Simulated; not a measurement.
# SnMn3N, B3LYP: a self-consistent calculation at fixed positions

Program: an electronic-structure code (development build), plane waves with its own PAW datasets. The cell is strained, with displaced atoms. It was generated, and needn't be a real material.

## Input

Lengths are in Å, energies in eV and positions fractional. Keys for the starting density, mixing and convergence are left out.

```yaml
crystal:
  lattice:
    - [3.983578, -0.067806, -0.024824]
    - [-0.067806, 3.834774, 0.028232]
    - [-0.024824, 0.028232, 3.962442]
  atoms:
    - { symbol: Sn, position: [0.97703, 0.037257, 0.016343] }
    - { symbol: Mn, position: [0.984018, 0.555036, 0.515829], spin: 4.5 }
    - { symbol: Mn, position: [0.573385, 0.967912, 0.48485], spin: 4.5 }
    - { symbol: Mn, position: [0.484412, 0.456037, 0.995351], spin: 4.5 }
    - { symbol: "N", position: [0.478579, 0.519435, 0.488991] }
kpoints:
  mp_grid: { grid: [5, 5, 5], shift: [0, 0, 0] }
magnetization:
  spin_polarized: true
scf:
  occupations: { method: fermi_dirac }
hamiltonian:
  pseudopotentials: { kind: paw }
  xc: b3lyp
basis:
  ecutwfc: 420
```

## Result

- Free energy: -18136.0451 eV per cell, -3627.2090 eV per atom (its zero depends on the PAW datasets)
- Energy extrapolated to zero smearing: -18136.0344 eV per cell
- Valence electrons: 64
- k-points at the start of the run: 63
- Spin: collinear
- Total spin moment of the cell: about 2.5 μB

Electrons near each atom are the smooth valence density's integral over a sphere (radii in Å: Sn 1.40, Mn 1.40, N 1.02). The spheres may overlap, only waves up to 11 Å⁻¹ are summed, and the values aren't ionic charges. The spin moments are the program's own, from other spheres that don't overlap.

| Atom | Electrons | Spin moment, μB |
|---|---|---|
| Sn 1 | 12.78 | -0.03 |
| Mn 2 | 15.05 | 2.88 |
| Mn 3 | 15.45 | 2.40 |
| Mn 4 | 14.94 | -3.14 |
| N 5 | 5.26 | -0.05 |

Long-wave Fourier components of the smooth valence density, as its integral over the cell times exp(-iG·r), in electrons:

| h k l | d, Å | Re | Im |
|---|---|---|---|
| 1 0 0 | 3.982 | -4.73 | 6.34 |
| 0 0 1 | 3.962 | -5.96 | -0.91 |
| 0 1 0 | 3.833 | -5.19 | 1.39 |
| 1 0 -1 | 2.826 | -0.61 | -5.97 |
| 1 -1 0 | 2.810 | 3.32 | 3.77 |
| 1 0 1 | 2.792 | 0.25 | -3.92 |
| 0 1 1 | 2.774 | 0.39 | -13.0 |
| 0 1 -1 | 2.735 | 0.78 | -7.52 |
| 1 1 0 | 2.715 | 0.64 | 7.93 |
| 1 -1 -1 | 2.313 | 25.0 | -0.86 |
| 1 -1 1 | 2.272 | 26.9 | -2.13 |
| 1 1 1 | 2.241 | 27.4 | -2.32 |
| 1 1 -1 | 2.238 | 27.6 | -1.12 |
| 2 0 0 | 1.991 | 26.2 | -0.92 |

This state isn't known to be the ground state.
